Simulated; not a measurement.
# Be4Te4F6MgPd, r2SCAN: a self-consistent calculation at fixed positions

Program: an electronic-structure code (development build), plane waves with its own PAW datasets. The cell is a stack of two films. It was generated, and needn't be a real material.

## Input

Lengths are in Å, energies in eV and positions fractional. Keys for the starting density, mixing and convergence are left out.

```yaml
crystal:
  lattice:
    - [4.340412, -0.015797, 0.011034]
    - [-2.156523, -3.742639, -0.017728]
    - [0.039738, 0.050775, 15.679994]
  atoms:
    - { symbol: Be, position: [0.028272, 0.057737, 0.06415] }
    - { symbol: Be, position: [0.398118, 0.817497, 0.214031] }
    - { symbol: Be, position: [0.684765, 0.406415, 0.369795] }
    - { symbol: Be, position: [0.06999, 0.112135, 0.509797] }
    - { symbol: Te, position: [0.409901, 0.776709, 0.083234] }
    - { symbol: Te, position: [0.745781, 0.455442, 0.237615] }
    - { symbol: Te, position: [0.070717, 0.123205, 0.394591] }
    - { symbol: Te, position: [0.417958, 0.807221, 0.548233] }
    - { symbol: F, position: [0.81545, 0.731164, 0.688107] }
    - { symbol: F, position: [0.50786, 0.162156, 0.666991] }
    - { symbol: F, position: [0.222409, 0.534809, 0.672543] }
    - { symbol: F, position: [0.232365, 0.162413, 0.833574] }
    - { symbol: F, position: [0.564154, 0.860402, 0.833532] }
    - { symbol: F, position: [0.884117, 0.469805, 0.827065] }
    - { symbol: Mg, position: [0.888194, 0.168227, 0.923614] }
    - { symbol: Pd, position: [0.519522, 0.495191, 0.744087] }
kpoints:
  mp_grid: { grid: [5, 5, 2], shift: [0.5, 0.0, 0.5] }
magnetization:
  spin_polarized: false
scf:
  occupations: { method: fermi_dirac }
  lower_state_search: "off"
hamiltonian:
  pseudopotentials: { kind: paw }
  xc: r2scan
basis:
  ecutwfc: 500
```

## Result

- Free energy: -42109.0210 eV per cell, -2631.8138 eV per atom (its zero depends on the PAW datasets)
- Energy extrapolated to zero smearing: -42108.9343 eV per cell
- Valence electrons: 142
- k-points at the start of the run: 25
- Spin: not polarised

Electrons near each atom are the smooth valence density's integral over a sphere (radii in Å: Be 1.31, Te 1.40, F 0.96, Mg 1.40, Pd 1.40). The spheres may overlap, only waves up to 11 Å⁻¹ are summed, and the values aren't ionic charges.

| Atom | Electrons |
|---|---|
| Be 1 | 1.74 |
| Be 2 | 2.17 |
| Be 3 | 2.15 |
| Be 4 | 2.78 |
| Te 5 | 14.37 |
| Te 6 | 14.42 |
| Te 7 | 14.61 |
| Te 8 | 14.08 |
| F 9 | 7.38 |
| F 10 | 6.79 |
| F 11 | 6.81 |
| F 12 | 6.78 |
| F 13 | 6.74 |
| F 14 | 6.72 |
| Mg 15 | 9.22 |
| Pd 16 | 19.96 |

Long-wave Fourier components of the smooth valence density, as its integral over the cell times exp(-iG·r), in electrons:

| h k l | d, Å | Re | Im |
|---|---|---|---|
| 0 0 1 | 15.680 | -4.60 | 26.8 |
| 0 0 2 | 7.840 | -24.5 | -1.80 |
| 0 0 3 | 5.226 | -4.54 | -13.4 |
| 0 0 4 | 3.920 | -3.20 | -2.27 |
| 1 0 0 | 3.769 | -18.5 | 1.49 |
| 0 1 0 | 3.750 | -7.36 | 3.07 |
| 1 -1 0 | 3.745 | 2.28 | 11.3 |
| 1 0 1 | 3.665 | 2.47 | -6.72 |
| 1 0 -1 | 3.663 | -2.30 | 24.7 |
| 0 1 -1 | 3.653 | -0.08 | 6.83 |
| 1 -1 1 | 3.649 | -14.3 | 13.9 |
| 0 1 1 | 3.642 | -4.72 | -8.13 |
| 1 -1 -1 | 3.636 | -2.51 | -3.29 |
| 1 0 2 | 3.398 | 1.25 | 10.5 |

This state isn't known to be the ground state.
